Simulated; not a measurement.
# Te6Ge4N4, r2SCAN: a self-consistent calculation at fixed positions

Program: an electronic-structure code (development build), plane waves with its own PAW datasets. The cell is a known structure type with other elements put in, at an estimated volume. It was generated, and needn't be a real material.

## Input

Lengths are in Å, energies in eV and positions fractional. Keys for the starting density, mixing and convergence are left out.

```yaml
crystal:
  lattice:
    - [9.179749, 0.0, 0.0]
    - [0.0, 3.94652, 0.0]
    - [-3.739874, 0.0, 9.064636]
  atoms:
    - { symbol: Te, position: [0.3165, 0.25, 0.9442] }
    - { symbol: Te, position: [0.6835, 0.75, 0.0558] }
    - { symbol: Te, position: [0.5202, 0.25, 0.6701] }
    - { symbol: Te, position: [0.4798, 0.75, 0.3299] }
    - { symbol: Te, position: [0.1175, 0.25, 0.3522] }
    - { symbol: Te, position: [0.8825, 0.75, 0.6478] }
    - { symbol: Ge, position: [0.758, 0.25, 0.3485] }
    - { symbol: Ge, position: [0.242, 0.75, 0.6515] }
    - { symbol: Ge, position: [0.9155, 0.25, 0.9441] }
    - { symbol: Ge, position: [0.0845, 0.75, 0.0559] }
    - { symbol: "N", position: [0.6804, 0.25, 0.5108] }
    - { symbol: "N", position: [0.3196, 0.75, 0.4892] }
    - { symbol: "N", position: [0.5733, 0.25, 0.1784] }
    - { symbol: "N", position: [0.4267, 0.75, 0.8216] }
kpoints:
  mp_grid: { grid: [2, 5, 2], shift: [0.0, 0.5, 0.5] }
magnetization:
  spin_polarized: false
scf:
  occupations: { method: fermi_dirac }
  lower_state_search: "off"
hamiltonian:
  pseudopotentials: { kind: paw }
  xc: r2scan
basis:
  ecutwfc: 500
```

## Result

- Free energy: -60702.6471 eV per cell, -4335.9034 eV per atom (its zero depends on the PAW datasets)
- Energy extrapolated to zero smearing: -60702.4748 eV per cell
- Valence electrons: 172
- k-points at the start of the run: 6
- Spin: not polarised

Electrons near each atom are the smooth valence density's integral over a sphere (radii in Å: Te 1.40, Ge 1.40, N 1.02). The spheres may overlap, only waves up to 11 Å⁻¹ are summed, and the values aren't ionic charges.

| Atom | Electrons |
|---|---|
| Te 1 | 13.82 |
| Te 2 | 13.82 |
| Te 3 | 13.83 |
| Te 4 | 13.83 |
| Te 5 | 13.82 |
| Te 6 | 13.82 |
| Ge 7 | 13.12 |
| Ge 8 | 13.12 |
| Ge 9 | 12.69 |
| Ge 10 | 12.69 |
| N 11 | 4.52 |
| N 12 | 4.52 |
| N 13 | 4.59 |
| N 14 | 4.59 |

Long-wave Fourier components of the smooth valence density, as its integral over the cell times exp(-iG·r), in electrons:

| h k l | d, Å | Re | Im |
|---|---|---|---|
| 0 0 1 | 9.065 | -0.02 | 0.00 |
| 1 0 0 | 8.486 | -7.84 | 0.00 |
| 1 0 -1 | 7.871 | 0.54 | 0.00 |
| 1 0 1 | 5.272 | 19.5 | 0.00 |
| 1 0 -2 | 4.837 | 8.65 | 0.00 |
| 2 0 -1 | 4.570 | 34.2 | 0.00 |
| 0 0 2 | 4.532 | 11.8 | 0.00 |
| 2 0 0 | 4.243 | -2.43 | 0.00 |
| 2 0 -2 | 3.936 | -2.53 | 0.00 |
| 0 1 1 | 3.619 | -7.31 | 0.00 |
| 0 1 -1 | 3.619 | 7.31 | 0.00 |
| 1 1 0 | 3.579 | 10.6 | 0.00 |
| 1 -1 0 | 3.579 | -10.6 | 0.00 |
| 1 1 -1 | 3.528 | 4.33 | 0.00 |

This state isn't known to be the ground state.
